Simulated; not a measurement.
# Zr4Ge4Pr4, r2SCAN: a self-consistent calculation at fixed positions

Program: an electronic-structure code (development build), plane waves with its own PAW datasets. The cell is a known structure type with other elements put in, at an estimated volume. It was generated, and needn't be a real material.

## Input

Lengths are in Å, energies in eV and positions fractional. Keys for the starting density, mixing and convergence are left out.

```yaml
crystal:
  lattice:
    - [7.384496, 0.0, 0.0]
    - [0.0, 4.306137, 0.0]
    - [0.0, 0.0, 8.566141]
  atoms:
    - { symbol: Zr, position: [0.151, 0.25, 0.053] }
    - { symbol: Zr, position: [0.349, 0.75, 0.553] }
    - { symbol: Zr, position: [0.651, 0.25, 0.447] }
    - { symbol: Zr, position: [0.849, 0.75, 0.947] }
    - { symbol: Ge, position: [0.271, 0.25, 0.369] }
    - { symbol: Ge, position: [0.229, 0.75, 0.869] }
    - { symbol: Ge, position: [0.771, 0.25, 0.131] }
    - { symbol: Ge, position: [0.729, 0.75, 0.631] }
    - { symbol: Pr, position: [0.024, 0.25, 0.683] }
    - { symbol: Pr, position: [0.476, 0.75, 0.183] }
    - { symbol: Pr, position: [0.524, 0.25, 0.817] }
    - { symbol: Pr, position: [0.976, 0.75, 0.317] }
kpoints:
  mp_grid: { grid: [3, 4, 2], shift: [0.5, 0.0, 0.0] }
magnetization:
  spin_polarized: false
scf:
  occupations: { method: gaussian, width: 0.0726 }
  lower_state_search: standard
hamiltonian:
  pseudopotentials: { kind: paw }
  xc: r2scan
basis:
  ecutwfc: 500
```

## Result

- Free energy: -61788.2815 eV per cell, -5149.0235 eV per atom (its zero depends on the PAW datasets)
- Energy extrapolated to zero smearing: -61788.2127 eV per cell
- Valence electrons: 156
- k-points at the start of the run: 14 (the crystal's symmetry wasn't imposed)
- Spin: not polarised

Electrons near each atom are the smooth valence density's integral over a sphere (radii in Å: Zr 1.40, Ge 1.40, Pr 1.40). The spheres may overlap, only waves up to 11 Å⁻¹ are summed, and the values aren't ionic charges.

| Atom | Electrons |
|---|---|
| Zr 1 | 10.06 |
| Zr 2 | 10.05 |
| Zr 3 | 10.05 |
| Zr 4 | 10.06 |
| Ge 5 | 13.26 |
| Ge 6 | 13.25 |
| Ge 7 | 13.25 |
| Ge 8 | 13.26 |
| Pr 9 | 10.50 |
| Pr 10 | 10.50 |
| Pr 11 | 10.50 |
| Pr 12 | 10.50 |

Long-wave Fourier components of the smooth valence density, as its integral over the cell times exp(-iG·r), in electrons:

| h k l | d, Å | Re | Im |
|---|---|---|---|
| 1 0 1 | 5.593 | 9.50 | 0.00 |
| 1 0 -1 | 5.593 | 9.49 | 0.00 |
| 0 0 2 | 4.283 | 0.40 | 0.00 |
| 0 1 1 | 3.847 | -14.9 | 0.00 |
| 0 1 -1 | 3.847 | 14.9 | 0.00 |
| 1 0 2 | 3.705 | 25.2 | 0.00 |
| 1 0 -2 | 3.705 | -25.1 | 0.00 |
| 2 0 0 | 3.692 | -23.6 | 0.00 |
| 1 1 1 | 3.412 | 8.97 | 0.00 |
| 1 1 -1 | 3.412 | 8.96 | 0.00 |
| 1 -1 1 | 3.412 | -8.97 | 0.00 |
| 1 -1 -1 | 3.412 | -8.96 | 0.00 |
| 2 0 1 | 3.391 | 6.80 | 0.00 |
| 2 0 -1 | 3.391 | -6.82 | 0.00 |

This state isn't known to be the ground state.
